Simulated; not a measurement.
# Br6Ru2, a composed functional: a self-consistent calculation at fixed positions

Program: an electronic-structure code (development build), plane waves with its own PAW datasets. The cell matches entry 1535293 of the Crystallography Open Database, at 0.990 times its volume per atom.

## Input

Lengths are in Å, energies in eV and positions fractional. Keys for the starting density, mixing and convergence are left out.

```yaml
crystal:
  lattice:
    - [3.25028, 5.629645, 0.0]
    - [-3.25028, 5.629645, 0.0]
    - [0.0, 0.0, 5.866203]
  atoms:
    - { symbol: Br, position: [0.31, 0.69, 0.25] }
    - { symbol: Br, position: [0.31, 0.0, 0.75] }
    - { symbol: Br, position: [0.0, 0.31, 0.25] }
    - { symbol: Br, position: [0.69, 0.31, 0.75] }
    - { symbol: Br, position: [0.69, 0.0, 0.25] }
    - { symbol: Br, position: [0.0, 0.69, 0.75] }
    - { symbol: Ru, position: [0.0, 0.0, 0.0] }
    - { symbol: Ru, position: [0.0, 0.0, 0.5] }
kpoints:
  mp_grid: { grid: [3, 3, 3], shift: [0.0, 0.0, 0.5] }
magnetization:
  spin_polarized: false
scf:
  occupations: { method: cold, width: 0.0208 }
  lower_state_search: "off"
hamiltonian:
  pseudopotentials: { kind: paw }
  xc:
    exchange: { pbe: { weight: 1.0, kappa: 0.555, mu: 0.1153 } }
    correlation: { pbe: { weight: 1.0, beta: 0.0604 } }
basis:
  ecutwfc: 420
```

## Result

- Free energy: -27959.0922 eV per cell, -3494.8865 eV per atom (its zero depends on the PAW datasets)
- Energy extrapolated to zero smearing: -27959.0910 eV per cell
- Valence electrons: 74
- k-points at the start of the run: 6
- Spin: not polarised

Electrons near each atom are the smooth valence density's integral over a sphere (radii in Å: Br 1.40, Ru 1.40). The spheres may overlap, only waves up to 11 Å⁻¹ are summed, and the values aren't ionic charges.

| Atom | Electrons |
|---|---|
| Br 1 | 6.10 |
| Br 2 | 6.10 |
| Br 3 | 6.10 |
| Br 4 | 6.10 |
| Br 5 | 6.10 |
| Br 6 | 6.10 |
| Ru 7 | 15.20 |
| Ru 8 | 15.20 |

Long-wave Fourier components of the smooth valence density, as its integral over the cell times exp(-iG·r), in electrons:

| h k l | d, Å | Re | Im |
|---|---|---|---|
| 1 0 0 | 5.630 | 30.0 | 0.00 |
| 0 1 0 | 5.630 | 30.0 | 0.00 |
| 1 1 0 | 5.630 | 30.0 | 0.00 |
| 1 -1 0 | 3.250 | 11.1 | 0.00 |
| 2 1 0 | 3.250 | 11.1 | 0.00 |
| 1 2 0 | 3.250 | 11.1 | 0.00 |
| 0 0 2 | 2.933 | 2.50 | 0.00 |
| 1 -1 1 | 2.843 | 12.7 | 0.00 |
| 1 -1 -1 | 2.843 | -12.7 | 0.00 |
| 1 2 1 | 2.843 | 12.7 | 0.00 |
| 1 2 -1 | 2.843 | -12.7 | 0.00 |
| 2 1 1 | 2.843 | -12.7 | 0.00 |
| 2 1 -1 | 2.843 | 12.7 | 0.00 |
| 2 0 0 | 2.815 | 15.3 | 0.00 |

This state isn't known to be the ground state.
